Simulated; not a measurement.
# GaNi2Hf, a composed functional: a self-consistent calculation at fixed positions

Program: an electronic-structure code (development build), plane waves with its own PAW datasets. The cell matches entry 1523077 of the Crystallography Open Database, at 1.015 times its volume per atom.

## Input

Lengths are in Å, energies in eV and positions fractional. Keys for the starting density, mixing and convergence are left out.

```yaml
crystal:
  lattice:
    - [0.0, 3.037325, 3.037325]
    - [3.037325, 0.0, 3.037325]
    - [3.037325, 3.037325, 0.0]
  atoms:
    - { symbol: Ga, position: [0.0, 0.0, 0.0] }
    - { symbol: Ni, position: [0.25, 0.25, 0.25] }
    - { symbol: Ni, position: [0.75, 0.75, 0.75] }
    - { symbol: Hf, position: [0.5, 0.5, 0.5] }
kpoints:
  mp_grid: { grid: [5, 5, 5], shift: [0.0, 0.0, 0.0] }
magnetization:
  spin_polarized: false
scf:
  occupations: { method: tetrahedron }
  lower_state_search: "off"
hamiltonian:
  pseudopotentials: { kind: paw }
  xc: { exchange: b88, correlation: pbe }
basis:
  ecutwfc: 420
```

## Result

- Free energy: -31247.5335 eV per cell, -7811.8834 eV per atom (its zero depends on the PAW datasets)
- Valence electrons: 75
- k-points at the start of the run: 10
- Spin: not polarised

Electrons near each atom are the smooth valence density's integral over a sphere (radii in Å: Ga 1.40, Ni 1.38, Hf 1.40). The spheres may overlap, only waves up to 11 Å⁻¹ are summed, and the values aren't ionic charges.

| Atom | Electrons |
|---|---|
| Ga 1 | 12.34 |
| Ni 2 | 17.88 |
| Ni 3 | 17.88 |
| Hf 4 | 24.23 |

Long-wave Fourier components of the smooth valence density, as its integral over the cell times exp(-iG·r), in electrons:

| h k l | d, Å | Re | Im |
|---|---|---|---|
| 0 0 1 | 3.507 | -9.23 | 0.00 |
| 0 1 0 | 3.507 | -9.23 | 0.00 |
| 1 0 0 | 3.507 | -9.23 | 0.00 |
| 1 1 1 | 3.507 | -9.23 | 0.00 |
| 0 1 1 | 3.037 | -0.78 | 0.00 |
| 1 0 1 | 3.037 | -0.78 | 0.00 |
| 1 1 0 | 3.037 | -0.78 | 0.00 |
| 0 1 -1 | 2.148 | 42.6 | 0.00 |
| 1 0 -1 | 2.148 | 42.6 | 0.00 |
| 1 1 2 | 2.148 | 42.6 | 0.00 |
| 1 -1 0 | 2.148 | 42.6 | 0.00 |
| 1 2 1 | 2.148 | 42.6 | 0.00 |
| 2 1 1 | 2.148 | 42.6 | 0.00 |
| 0 1 2 | 1.832 | -4.41 | 0.00 |

This state isn't known to be the ground state.
